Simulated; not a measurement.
# VHg3, r2SCAN: a self-consistent calculation at fixed positions

Program: an electronic-structure code (development build), plane waves with its own PAW datasets. The cell is a known structure type with other elements put in, then strained and with its atoms displaced. It was generated, and needn't be a real material.

## Input

Lengths are in Å, energies in eV and positions fractional. Keys for the starting density, mixing and convergence are left out.

```yaml
crystal:
  lattice:
    - [4.479286, 0.031727, 0.02371]
    - [0.031727, 4.485464, -0.011694]
    - [0.02371, -0.011694, 4.42579]
  atoms:
    - { symbol: V, position: [0.011903, 0.071675, 0.055341] }
    - { symbol: Hg, position: [0.056192, 0.491102, 0.563705] }
    - { symbol: Hg, position: [0.503254, 0.017538, 0.52266] }
    - { symbol: Hg, position: [0.422814, 0.555574, 0.025261] }
kpoints:
  mp_grid: { grid: [4, 4, 4], shift: [0.5, 0.5, 0.0] }
magnetization:
  spin_polarized: false
scf:
  occupations: { method: fermi_dirac, width: 0.0212 }
  lower_state_search: "off"
hamiltonian:
  pseudopotentials: { kind: paw }
  xc: r2scan
basis:
  ecutwfc: 500
```

## Result

- Free energy: -44397.9981 eV per cell, -11099.4995 eV per atom (its zero depends on the PAW datasets)
- Energy extrapolated to zero smearing: -44397.9935 eV per cell
- Valence electrons: 73
- k-points at the start of the run: 32
- Spin: not polarised

Electrons near each atom are the smooth valence density's integral over a sphere (radii in Å: V 1.40, Hg 1.40). The spheres may overlap, only waves up to 11 Å⁻¹ are summed, and the values aren't ionic charges.

| Atom | Electrons |
|---|---|
| V 1 | 11.63 |
| Hg 2 | 18.68 |
| Hg 3 | 18.59 |
| Hg 4 | 18.67 |

Long-wave Fourier components of the smooth valence density, as its integral over the cell times exp(-iG·r), in electrons:

| h k l | d, Å | Re | Im |
|---|---|---|---|
| 0 1 0 | 4.485 | -5.75 | -1.72 |
| 1 0 0 | 4.479 | -4.79 | -13.4 |
| 0 0 1 | 4.426 | -5.00 | 2.41 |
| 1 1 0 | 3.192 | -5.20 | 2.97 |
| 1 0 1 | 3.165 | -1.24 | -0.92 |
| 0 1 -1 | 3.159 | -5.67 | 6.90 |
| 1 -1 0 | 3.147 | -8.26 | 16.8 |
| 0 1 1 | 3.142 | -5.81 | -0.93 |
| 1 0 -1 | 3.131 | -2.29 | -4.57 |
| 1 1 1 | 2.594 | 34.4 | -15.8 |
| 1 1 -1 | 2.584 | 39.2 | 3.08 |
| 1 -1 1 | 2.578 | 34.0 | -1.44 |
| 1 -1 -1 | 2.551 | 32.4 | 16.1 |
| 0 2 0 | 2.243 | 29.1 | -11.9 |

This state isn't known to be the ground state.
